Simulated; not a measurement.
# Hg3Ge2S8K2, PBE: a self-consistent calculation at fixed positions

Program: an electronic-structure code (development build), plane waves with its own PAW datasets. The cell is strained, with displaced atoms. It was generated, and needn't be a real material.

## Input

Lengths are in Å, energies in eV and positions fractional. Keys for the starting density, mixing and convergence are left out.

```yaml
crystal:
  lattice:
    - [4.950889, 4.302656, -0.126238]
    - [4.879734, -4.220999, -0.033836]
    - [0.961149, 0.113101, -9.893015]
  atoms:
    - { symbol: Hg, position: [0.640896, 0.364397, 0.491098] }
    - { symbol: Hg, position: [0.145677, 0.826894, 0.509583] }
    - { symbol: Hg, position: [0.481614, 0.528653, 0.998572] }
    - { symbol: Ge, position: [0.091161, 0.420264, 0.263762] }
    - { symbol: Ge, position: [0.559403, 0.891387, 0.724234] }
    - { symbol: S, position: [0.233095, 0.249577, 0.466406] }
    - { symbol: S, position: [0.73646, 0.786702, 0.541424] }
    - { symbol: S, position: [0.229617, 0.281071, 0.080048] }
    - { symbol: S, position: [0.725835, 0.753924, 0.930117] }
    - { symbol: S, position: [0.748356, 0.39693, 0.255049] }
    - { symbol: S, position: [0.601218, 0.241747, 0.738948] }
    - { symbol: S, position: [0.157751, 0.761825, 0.256514] }
    - { symbol: S, position: [0.248166, 0.850326, 0.746018] }
    - { symbol: K, position: [0.629902, 0.947938, 0.226756] }
    - { symbol: K, position: [0.060332, 0.372565, 0.778415] }
kpoints:
  mp_grid: { grid: [3, 3, 2], shift: [0.0, 0.0, 0.0] }
magnetization:
  spin_polarized: false
scf:
  occupations: { method: fermi_dirac }
  lower_state_search: "off"
hamiltonian:
  pseudopotentials: { kind: paw }
  xc: pbe
basis:
  ecutwfc: 420
```

## Result

- Free energy: -60329.7054 eV per cell, -4021.9804 eV per atom (its zero depends on the PAW datasets)
- Energy extrapolated to zero smearing: -60329.7052 eV per cell
- Valence electrons: 154
- k-points at the start of the run: 10
- Spin: not polarised

Electrons near each atom are the smooth valence density's integral over a sphere (radii in Å: Hg 1.40, Ge 1.40, S 1.32, K 1.40). The spheres may overlap, only waves up to 11 Å⁻¹ are summed, and the values aren't ionic charges.

| Atom | Electrons |
|---|---|
| Hg 1 | 18.55 |
| Hg 2 | 18.50 |
| Hg 3 | 18.58 |
| Ge 4 | 13.17 |
| Ge 5 | 13.35 |
| S 6 | 5.18 |
| S 7 | 5.35 |
| S 8 | 5.36 |
| S 9 | 5.29 |
| S 10 | 5.35 |
| S 11 | 5.27 |
| S 12 | 5.24 |
| S 13 | 5.43 |
| K 14 | 7.82 |
| K 15 | 7.81 |

Long-wave Fourier components of the smooth valence density, as its integral over the cell times exp(-iG·r), in electrons:

| h k l | d, Å | Re | Im |
|---|---|---|---|
| 0 0 1 | 9.874 | -21.5 | 0.02 |
| 1 0 0 | 6.468 | -18.7 | -3.15 |
| 0 1 0 | 6.376 | -20.3 | 5.37 |
| 1 0 1 | 5.650 | -20.6 | -17.3 |
| 0 1 1 | 5.503 | -26.9 | 16.4 |
| 0 1 -1 | 5.221 | -4.40 | -16.0 |
| 1 0 -1 | 5.199 | -9.71 | 14.2 |
| 0 0 2 | 4.937 | 8.77 | -2.05 |
| 1 1 0 | 4.884 | 8.68 | -1.42 |
| 1 1 1 | 4.588 | -7.08 | -3.15 |
| 1 -1 0 | 4.261 | -6.00 | -0.92 |
| 1 1 -1 | 4.194 | -21.5 | -3.38 |
| 1 0 2 | 4.108 | -16.1 | 4.74 |
| 0 1 2 | 4.018 | -12.3 | -4.89 |

This state isn't known to be the ground state.
